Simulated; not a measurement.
# Ge5Y3Ni, r2SCANh: a self-consistent calculation at fixed positions

Program: an electronic-structure code (development build), plane waves with its own PAW datasets. The cell is a known structure type with other elements put in, then strained and with its atoms displaced. It was generated, and needn't be a real material.

## Input

Lengths are in Å, energies in eV and positions fractional. Keys for the starting density, mixing and convergence are left out.

```yaml
crystal:
  lattice:
    - [7.184601, -0.019951, 0.094931]
    - [-0.019951, 7.177734, -7.1e-05]
    - [0.05679, -4.2e-05, 4.223136]
  atoms:
    - { symbol: Ge, position: [0.216876, 0.020819, 0.516634] }
    - { symbol: Ge, position: [0.750793, 0.776825, 0.50718] }
    - { symbol: Ge, position: [0.987852, 0.27269, 0.490514] }
    - { symbol: "Y", position: [0.574315, 0.001363, 0.957112] }
    - { symbol: "Y", position: [0.434694, 0.396625, 0.940963] }
    - { symbol: "Y", position: [0.978806, 0.575765, 0.048606] }
    - { symbol: Ge, position: [0.332076, 0.645215, 0.490314] }
    - { symbol: Ge, position: [0.67443, 0.300798, 0.552382] }
    - { symbol: Ni, position: [0.964305, 0.966408, 0.015725] }
kpoints:
  mp_grid: { grid: [2, 2, 3], shift: [0, 0, 0] }
magnetization:
  spin_polarized: false
scf:
  occupations: { method: gaussian, width: 0.0481 }
hamiltonian:
  pseudopotentials: { kind: paw }
  xc: r2scanh
basis:
  ecutwfc: 500
```

## Result

The hybrid ran on the mesh above. Its free energy and density were then corrected to a 3×3×4 mesh, by adding the change that an r2SCAN run showed between the two meshes.

- Free energy: -38934.5960 eV per cell, -4326.0662 eV per atom (its zero depends on the PAW datasets)
- Valence electrons: 121
- k-points at the start of the run: 8
- Spin: not polarised

Electrons near each atom are the smooth valence density's integral over a sphere (radii in Å: Ge 1.40, Y 1.40, Ni 1.38). The spheres may overlap, only waves up to 11 Å⁻¹ are summed, and the values aren't ionic charges.

| Atom | Electrons |
|---|---|
| Ge 1 | 12.77 |
| Ge 2 | 12.84 |
| Ge 3 | 13.05 |
| Y 4 | 8.84 |
| Y 5 | 9.01 |
| Y 6 | 8.76 |
| Ge 7 | 12.82 |
| Ge 8 | 13.26 |
| Ni 9 | 17.31 |

Long-wave Fourier components of the smooth valence density, as its integral over the cell times exp(-iG·r), in electrons:

| h k l | d, Å | Re | Im |
|---|---|---|---|
| 1 0 0 | 7.183 | 12.3 | 7.08 |
| 0 1 0 | 7.178 | 11.5 | -1.63 |
| 1 -1 0 | 5.091 | 10.4 | 2.15 |
| 1 1 0 | 5.063 | 16.1 | 1.99 |
| 0 0 1 | 4.222 | -20.5 | 4.92 |
| 1 0 1 | 3.683 | 4.28 | -5.17 |
| 0 1 1 | 3.639 | 14.9 | 5.62 |
| 0 1 -1 | 3.639 | 4.01 | 4.19 |
| 1 0 -1 | 3.598 | 8.91 | 12.2 |
| 2 0 0 | 3.591 | 5.73 | 5.46 |
| 0 2 0 | 3.589 | 3.67 | 6.75 |
| 1 -1 1 | 3.280 | 12.8 | -6.71 |
| 1 1 1 | 3.273 | -5.48 | 32.8 |
| 1 -1 -1 | 3.220 | 6.15 | -5.66 |

This state isn't known to be the ground state.
